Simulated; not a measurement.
# ITmO4Bi2Si, r2SCAN: a self-consistent calculation at fixed positions

Program: an electronic-structure code (development build), plane waves with its own PAW datasets. The cell is a crystal's, with a point defect. It was generated, and needn't be a real material.

## Input

Lengths are in Å, energies in eV and positions fractional. Keys for the starting density, mixing and convergence are left out.

```yaml
crystal:
  lattice:
    - [3.947153, -0.001066, -0.002338]
    - [-0.001066, 3.95368, -0.000332]
    - [-0.005752, -0.000816, 9.722869]
  atoms:
    - { symbol: I, position: [0.011276, 0.975003, 0.493904] }
    - { symbol: Tm, position: [0.995312, 0.993212, 0.992424] }
    - { symbol: O, position: [0.484177, 0.996428, 0.872828] }
    - { symbol: O, position: [0.008898, 0.472973, 0.869495] }
    - { symbol: O, position: [0.501908, 0.964463, 0.124888] }
    - { symbol: O, position: [0.980271, 0.462584, 0.143448] }
    - { symbol: Bi, position: [0.535976, 0.530329, 0.728393] }
    - { symbol: Bi, position: [0.523068, 0.528013, 0.278255] }
    - { symbol: Si, position: [0.456146, 0.428015, 0.497816] }
kpoints:
  mp_grid: { grid: [5, 5, 2], shift: [0.0, 0.5, 0.0] }
magnetization:
  spin_polarized: false
scf:
  occupations: { method: methfessel_paxton, width: 0.0107 }
  lower_state_search: standard
hamiltonian:
  pseudopotentials: { kind: paw }
  xc: r2scan
basis:
  ecutwfc: 500
```

## Result

- Free energy: -48180.0313 eV per cell, -5353.3368 eV per atom (its zero depends on the PAW datasets)
- Energy extrapolated to zero smearing: -48180.0312 eV per cell
- Valence electrons: 98
- k-points at the start of the run: 26
- Spin: not polarised

Electrons near each atom are the smooth valence density's integral over a sphere (radii in Å: I 1.40, Tm 1.40, O 0.95, Bi 1.40, Si 1.40). The spheres may overlap, only waves up to 11 Å⁻¹ are summed, and the values aren't ionic charges.

| Atom | Electrons |
|---|---|
| I 1 | 15.21 |
| Tm 2 | 20.87 |
| O 3 | 5.62 |
| O 4 | 5.62 |
| O 5 | 5.58 |
| O 6 | 5.58 |
| Bi 7 | 12.83 |
| Bi 8 | 12.92 |
| Si 9 | 4.18 |

Long-wave Fourier components of the smooth valence density, as its integral over the cell times exp(-iG·r), in electrons:

| h k l | d, Å | Re | Im |
|---|---|---|---|
| 0 0 1 | 9.723 | 14.0 | 0.20 |
| 0 0 2 | 4.861 | 12.1 | 3.95 |
| 0 1 0 | 3.954 | 8.77 | 4.64 |
| 1 0 0 | 3.947 | 8.69 | 2.70 |
| 0 1 -1 | 3.663 | 10.7 | -2.01 |
| 0 1 1 | 3.662 | 11.2 | -0.62 |
| 1 0 -1 | 3.659 | 9.57 | 0.95 |
| 1 0 1 | 3.656 | 10.1 | 1.33 |
| 0 0 3 | 3.241 | -3.02 | 1.40 |
| 0 1 -2 | 3.068 | 40.6 | -2.16 |
| 0 1 2 | 3.067 | 41.3 | 0.94 |
| 1 0 -2 | 3.066 | 37.1 | -5.16 |
| 1 0 2 | 3.062 | 39.9 | -1.64 |
| 1 -1 0 | 2.794 | 22.8 | -0.40 |

This state isn't known to be the ground state.
